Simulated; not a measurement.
# Fe2S2, PBEsol +U: a self-consistent calculation at fixed positions

Program: an electronic-structure code (development build), plane waves with its own PAW datasets. The cell is a known structure type with other elements put in, at an estimated volume. It was generated, and needn't be a real material.

## Input

Lengths are in Å, energies in eV and positions fractional. Keys for the starting density, mixing and convergence are left out.

```yaml
crystal:
  lattice:
    - [2.54630807, 2.54630807, 0.0]
    - [-2.54630807, 2.54630807, 0.0]
    - [0.0, 0.0, 5.09261614]
  symmetry: { detect: false, time_reversal: true }
  atoms:
    - { symbol: Fe, position: [0.0, 0.0, 0.0], spin: 4.0 }
    - { symbol: Fe, position: [0.5, 0.5, 0.5], spin: -4.0 }
    - { symbol: S, position: [0.0, 0.0, 0.5] }
    - { symbol: S, position: [0.5, 0.5, 0.0] }
kpoints:
  mp_grid: { grid: [5, 5, 4], shift: [0.5, 0.5, 0.0] }
magnetization:
  spin_polarized: true
scf:
  occupations: { method: fermi_dirac }
  lower_state_search: "off"
hamiltonian:
  pseudopotentials: { kind: paw }
  xc: pbesol
  hubbard:
    projectors: all-electron-ortho-atomic
    sites: [{ l: d, u_eff: 3.03, site: 0 }, { l: d, u_eff: 3.03, site: 1 }]
basis:
  ecutwfc: 420
```

## Result

- Free energy: -10665.3773 eV per cell, -2666.3443 eV per atom (its zero depends on the PAW datasets)
- Energy extrapolated to zero smearing: -10665.3743 eV per cell
- Valence electrons: 44
- k-points at the start of the run: 51
- Spin: collinear
- Total spin moment of the cell: about 0.0 μB

Electrons near each atom are the smooth valence density's integral over a sphere (radii in Å: Fe 1.40, S 1.32). The spheres may overlap, only waves up to 11 Å⁻¹ are summed, and the values aren't ionic charges. The spin moments are the program's own, from other spheres that don't overlap.

| Atom | Electrons | Spin moment, μB |
|---|---|---|
| Fe 1 | 15.10 | 3.51 |
| Fe 2 | 15.10 | -3.51 |
| S 3 | 5.44 | -0.05 |
| S 4 | 5.44 | 0.05 |

Long-wave Fourier components of the smooth valence density, as the integral over the cell of the density times exp(-iG·r), in electrons:

| h k l | d, Å | Re | Im |
|---|---|---|---|
| 0 1 1 | 2.940 | 17.1 | 0.00 |
| 0 1 -1 | 2.940 | 17.3 | 0.00 |
| 1 0 1 | 2.940 | 17.2 | 0.00 |
| 1 0 -1 | 2.940 | 17.2 | 0.00 |
| 1 1 0 | 2.546 | 24.1 | 0.00 |
| 0 0 2 | 2.546 | 24.2 | 0.00 |
| 1 -1 0 | 2.546 | 24.1 | 0.00 |
| 1 1 1 | 2.277 | -0.03 | 0.00 |
| 1 1 -1 | 2.277 | 0.19 | 0.00 |
| 1 -1 1 | 2.277 | -0.19 | 0.00 |
| 1 -1 -1 | 2.277 | 0.03 | 0.00 |
| 1 0 2 | 2.079 | -0.15 | 0.00 |
| 1 0 -2 | 2.079 | 0.15 | 0.00 |
| 0 2 0 | 1.800 | 16.0 | 0.00 |

This state isn't known to be the ground state.
